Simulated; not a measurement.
# AuSb, a composed functional: a self-consistent calculation at fixed positions

Program: an electronic-structure code (development build), plane waves with its own PAW datasets. The cell is a known structure type with other elements put in, then strained and with its atoms displaced. It was generated, and needn't be a real material.

## Input

Lengths are in Å, energies in eV and positions fractional. Keys for the starting density, mixing and convergence are left out.

```yaml
crystal:
  lattice:
    - [3.561727, -0.045008, 0.016914]
    - [-0.045008, 3.574224, -0.046127]
    - [0.016914, -0.046127, 3.520954]
  atoms:
    - { symbol: Au, position: [0.021998, 0.913761, 0.043176] }
    - { symbol: Sb, position: [0.450132, 0.463459, 0.537019] }
kpoints:
  mp_grid: { grid: [5, 5, 5], shift: [0.0, 0.5, 0.0] }
magnetization:
  spin_polarized: false
scf:
  occupations: { method: gaussian, width: 0.0143 }
  lower_state_search: "off"
hamiltonian:
  pseudopotentials: { kind: paw }
  xc:
    exchange: { pbe: { weight: 1.0, kappa: 1.273, mu: 0.1328 } }
    correlation: lda
basis:
  ecutwfc: 420
```

## Result

- Free energy: -19571.1606 eV per cell, -9785.5803 eV per atom (its zero depends on the PAW datasets)
- Energy extrapolated to zero smearing: -19571.1604 eV per cell
- Valence electrons: 34
- k-points at the start of the run: 63
- Spin: not polarised

Electrons near each atom are the smooth valence density's integral over a sphere (radii in Å: Au 1.40, Sb 1.40). The spheres may overlap, only waves up to 11 Å⁻¹ are summed, and the values aren't ionic charges.

| Atom | Electrons |
|---|---|
| Au 1 | 17.83 |
| Sb 2 | 12.99 |

Long-wave Fourier components of the smooth valence density, as its integral over the cell times exp(-iG·r), in electrons:

| h k l | d, Å | Re | Im |
|---|---|---|---|
| 0 1 0 | 3.572 | 1.69 | 4.62 |
| 1 0 0 | 3.561 | 3.71 | -4.94 |
| 0 0 1 | 3.520 | 3.11 | -1.26 |
| 1 -1 0 | 2.554 | 15.3 | -5.67 |
| 0 1 -1 | 2.540 | 13.6 | 10.6 |
| 1 0 1 | 2.515 | 16.5 | -3.32 |
| 1 0 -1 | 2.492 | 16.0 | 5.13 |
| 1 1 0 | 2.491 | 15.3 | 7.64 |
| 0 1 1 | 2.476 | 16.6 | 2.56 |
| 1 -1 1 | 2.092 | -1.75 | -5.24 |
| 1 1 -1 | 2.045 | 1.39 | 0.33 |
| 1 -1 -1 | 2.043 | 0.95 | -4.76 |
| 1 1 1 | 2.022 | 1.43 | -0.87 |
| 0 2 0 | 1.786 | 7.20 | 7.30 |

This state isn't known to be the ground state.
